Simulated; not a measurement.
# Sc2P2O8, r2SCAN: a self-consistent calculation at fixed positions

Program: an electronic-structure code (development build), plane waves with its own PAW datasets. The cell is a slab in vacuum. It was generated, and needn't be a real material.

## Input

Lengths are in Å, energies in eV and positions fractional. Keys for the starting density, mixing and convergence are left out.

```yaml
crystal:
  lattice:
    - [5.635025, 0.0, 0.0]
    - [-1.556457, -5.388264, 0.0]
    - [0.0, 0.0, 20.349496]
  atoms:
    - { symbol: Sc, position: [0.80855, 0.695241, 0.41770076] }
    - { symbol: Sc, position: [0.634219, 0.866071, 0.58229924] }
    - { symbol: P, position: [0.406016, 0.083211, 0.470689] }
    - { symbol: P, position: [0.031846, 0.467307, 0.52642296] }
    - { symbol: O, position: [0.151652, 0.981015, 0.4368768] }
    - { symbol: O, position: [0.848271, 0.646794, 0.52824987] }
    - { symbol: O, position: [0.525638, 0.344204, 0.43278645] }
    - { symbol: O, position: [0.052847, 0.449911, 0.44944887] }
    - { symbol: O, position: [0.276085, 0.583647, 0.56205134] }
    - { symbol: O, position: [0.378252, 0.101294, 0.54967919] }
    - { symbol: O, position: [0.922943, 0.213198, 0.56244326] }
    - { symbol: O, position: [0.572385, 0.904347, 0.46798619] }
kpoints:
  mp_grid: { grid: [4, 4, 1], shift: [0.0, 0.5, 0.0] }
magnetization:
  spin_polarized: false
scf:
  occupations: { method: fermi_dirac }
  lower_state_search: "off"
hamiltonian:
  pseudopotentials: { kind: paw }
  xc: r2scan
efield:
  axis: 3
  dipole_correction: true
basis:
  ecutwfc: 500
```

## Result

- Free energy: -10357.1605 eV per cell, -863.0967 eV per atom (its zero depends on the PAW datasets)
- Energy extrapolated to zero smearing: -10357.1605 eV per cell
- Valence electrons: 80
- k-points at the start of the run: 8
- Spin: not polarised

Electrons near each atom are the smooth valence density's integral over a sphere (radii in Å: Sc 1.40, P 1.39, O 0.95). The spheres may overlap, only waves up to 11 Å⁻¹ are summed, and the values aren't ionic charges.

| Atom | Electrons |
|---|---|
| Sc 1 | 9.33 |
| Sc 2 | 9.27 |
| P 3 | 8.76 |
| P 4 | 8.96 |
| O 5 | 5.88 |
| O 6 | 5.83 |
| O 7 | 5.79 |
| O 8 | 5.83 |
| O 9 | 5.89 |
| O 10 | 5.77 |
| O 11 | 5.85 |
| O 12 | 5.90 |

Long-wave Fourier components of the smooth valence density, as its integral over the cell times exp(-iG·r), in electrons:

| h k l | d, Å | Re | Im |
|---|---|---|---|
| 0 0 1 | 20.349 | -73.6 | -0.47 |
| 0 0 2 | 10.175 | 56.2 | 0.77 |
| 0 0 3 | 6.783 | -32.3 | -0.79 |
| 1 0 0 | 5.414 | -0.83 | 6.23 |
| 0 1 0 | 5.388 | 1.63 | 7.64 |
| 1 0 1 | 5.232 | 1.17 | -7.11 |
| 1 0 -1 | 5.232 | 0.03 | -3.25 |
| 0 1 1 | 5.209 | -1.10 | -4.19 |
| 0 1 -1 | 5.209 | -1.71 | -9.00 |
| 0 0 4 | 5.087 | 7.57 | 0.52 |
| 1 0 2 | 4.779 | -0.96 | 5.48 |
| 1 0 -2 | 4.779 | 0.92 | -0.64 |
| 0 1 2 | 4.762 | 0.28 | 0.00 |
| 0 1 -2 | 4.762 | 1.31 | 7.71 |

This state isn't known to be the ground state.
